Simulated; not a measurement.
# Re2O12Sr4Zn2, PBE: a self-consistent calculation at fixed positions

Program: an electronic-structure code (development build), plane waves with its own PAW datasets. The cell is a slab in vacuum. It was generated, and needn't be a real material.

## Input

Lengths are in Å, energies in eV and positions fractional. Keys for the starting density, mixing and convergence are left out.

```yaml
crystal:
  lattice:
    - [5.652054, 0.0, 0.0]
    - [-0.03543, 5.630153, 0.0]
    - [0.0, 0.0, 18.882663]
  atoms:
    - { symbol: Re, position: [0.627142, 0.651726, 0.057337] }
    - { symbol: Re, position: [0.102336, 0.078318, 0.261484] }
    - { symbol: O, position: [0.603966, 0.621262, 0.152905] }
    - { symbol: O, position: [0.110743, 0.13687, 0.382947] }
    - { symbol: O, position: [0.145042, 0.099259, 0.156739] }
    - { symbol: O, position: [0.645329, 0.620195, 0.389545] }
    - { symbol: O, position: [0.364598, 0.402321, 0.051954] }
    - { symbol: O, position: [0.838385, 0.931904, 0.273074] }
    - { symbol: O, position: [0.385045, 0.901932, 0.042508] }
    - { symbol: O, position: [0.905218, 0.388069, 0.268641] }
    - { symbol: O, position: [0.877121, 0.823931, 0.062233] }
    - { symbol: O, position: [0.411655, 0.310607, 0.264274] }
    - { symbol: O, position: [0.83936, 0.320013, 0.049017] }
    - { symbol: O, position: [0.331129, 0.835669, 0.269704] }
    - { symbol: Sr, position: [0.116511, 0.618317, 0.157819] }
    - { symbol: Sr, position: [0.632135, 0.096866, 0.373453] }
    - { symbol: Sr, position: [0.609189, 0.100652, 0.164857] }
    - { symbol: Sr, position: [0.161561, 0.58897, 0.377359] }
    - { symbol: Zn, position: [0.144081, 0.103214, 0.050138] }
    - { symbol: Zn, position: [0.639502, 0.604143, 0.267897] }
kpoints:
  mp_grid: { grid: [3, 3, 1], shift: [0.0, 0.0, 0.0] }
magnetization:
  spin_polarized: false
scf:
  occupations: { method: fermi_dirac }
  lower_state_search: "off"
hamiltonian:
  pseudopotentials: { kind: paw }
  xc: pbe
basis:
  ecutwfc: 420
```

## Result

- Free energy: -49365.3355 eV per cell, -2468.2668 eV per atom (its zero depends on the PAW datasets)
- Energy extrapolated to zero smearing: -49365.1997 eV per cell
- Valence electrons: 166
- k-points at the start of the run: 5
- Spin: not polarised

Electrons near each atom are the smooth valence density's integral over a sphere (radii in Å: Re 1.40, O 0.95, Sr 1.40, Zn 1.40). The spheres may overlap, only waves up to 11 Å⁻¹ are summed, and the values aren't ionic charges.

| Atom | Electrons |
|---|---|
| Re 1 | 14.52 |
| Re 2 | 14.45 |
| O 3 | 5.76 |
| O 4 | 5.51 |
| O 5 | 5.68 |
| O 6 | 5.49 |
| O 7 | 5.59 |
| O 8 | 5.88 |
| O 9 | 5.68 |
| O 10 | 5.66 |
| O 11 | 5.84 |
| O 12 | 5.63 |
| O 13 | 5.50 |
| O 14 | 5.71 |
| Sr 15 | 8.03 |
| Sr 16 | 8.00 |
| Sr 17 | 8.05 |
| Sr 18 | 7.98 |
| Zn 19 | 11.83 |
| Zn 20 | 11.50 |

Long-wave Fourier components of the smooth valence density, as its integral over the cell times exp(-iG·r), in electrons:

| h k l | d, Å | Re | Im |
|---|---|---|---|
| 0 0 1 | 18.883 | 36.6 | -115 |
| 0 0 2 | 9.441 | -19.8 | -17.1 |
| 0 0 3 | 6.294 | 30.0 | -19.9 |
| 1 0 0 | 5.652 | -1.40 | 0.71 |
| 0 1 0 | 5.630 | 5.54 | 2.59 |
| 1 0 1 | 5.415 | -2.37 | -1.67 |
| 1 0 -1 | 5.415 | -4.04 | -0.04 |
| 0 1 1 | 5.395 | 2.91 | -1.05 |
| 0 1 -1 | 5.395 | 1.58 | 8.18 |
| 1 0 2 | 4.849 | -4.82 | 1.95 |
| 1 0 -2 | 4.849 | -3.29 | -2.91 |
| 0 1 2 | 4.836 | 0.62 | 1.93 |
| 0 1 -2 | 4.836 | -7.48 | 4.30 |
| 0 0 4 | 4.721 | 8.58 | -37.3 |

This state isn't known to be the ground state.
